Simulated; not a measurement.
# AgIrSb2, revPBE: a self-consistent calculation at fixed positions

Program: an electronic-structure code (development build), plane waves with its own PAW datasets. The cell is a known structure type with other elements put in, at an estimated volume. It was generated, and needn't be a real material.

## Input

Lengths are in Å, energies in eV and positions fractional. Keys for the starting density, mixing and convergence are left out.

```yaml
crystal:
  lattice:
    - [4.235736, 0.0, 0.0]
    - [-2.117868, 3.668256, 0.0]
    - [0.0, 0.0, 5.372515]
  atoms:
    - { symbol: Ag, position: [0.0, 0.0, 0.0] }
    - { symbol: Ir, position: [0.0, 0.0, 0.5] }
    - { symbol: Sb, position: [0.33333, 0.66667, 0.2703] }
    - { symbol: Sb, position: [0.66667, 0.33333, 0.7297] }
kpoints:
  mp_grid: { grid: [5, 5, 4], shift: [0.0, 0.0, 0.5] }
magnetization:
  spin_polarized: false
scf:
  occupations: { method: fermi_dirac }
  lower_state_search: "off"
hamiltonian:
  pseudopotentials: { kind: paw }
  xc: revpbe
basis:
  ecutwfc: 420
```

## Result

- Free energy: -32522.4920 eV per cell, -8130.6230 eV per atom (its zero depends on the PAW datasets)
- Energy extrapolated to zero smearing: -32522.4590 eV per cell
- Valence electrons: 66
- k-points at the start of the run: 14
- Spin: not polarised

Electrons near each atom are the smooth valence density's integral over a sphere (radii in Å: Ag 1.40, Ir 1.40, Sb 1.40). The spheres may overlap, only waves up to 11 Å⁻¹ are summed, and the values aren't ionic charges.

| Atom | Electrons |
|---|---|
| Ag 1 | 18.29 |
| Ir 2 | 16.13 |
| Sb 3 | 13.15 |
| Sb 4 | 13.15 |

Long-wave Fourier components of the smooth valence density, as its integral over the cell times exp(-iG·r), in electrons:

| h k l | d, Å | Re | Im |
|---|---|---|---|
| 0 0 1 | 5.372 | -0.93 | 0.00 |
| 0 1 0 | 3.668 | 15.8 | 0.00 |
| 1 0 0 | 3.668 | 15.8 | 0.00 |
| 1 -1 0 | 3.668 | 15.8 | 0.00 |
| 0 1 1 | 3.030 | 19.0 | 0.00 |
| 0 1 -1 | 3.030 | -11.5 | 0.00 |
| 1 0 1 | 3.030 | -11.5 | 0.00 |
| 1 0 -1 | 3.030 | 19.0 | 0.00 |
| 1 -1 1 | 3.030 | 19.0 | 0.00 |
| 1 -1 -1 | 3.030 | -11.5 | 0.00 |
| 0 0 2 | 2.686 | 4.88 | 0.00 |
| 0 1 2 | 2.167 | 19.2 | 0.00 |
| 0 1 -2 | 2.167 | 24.8 | 0.00 |
| 1 0 2 | 2.167 | 24.8 | 0.00 |

This state isn't known to be the ground state.
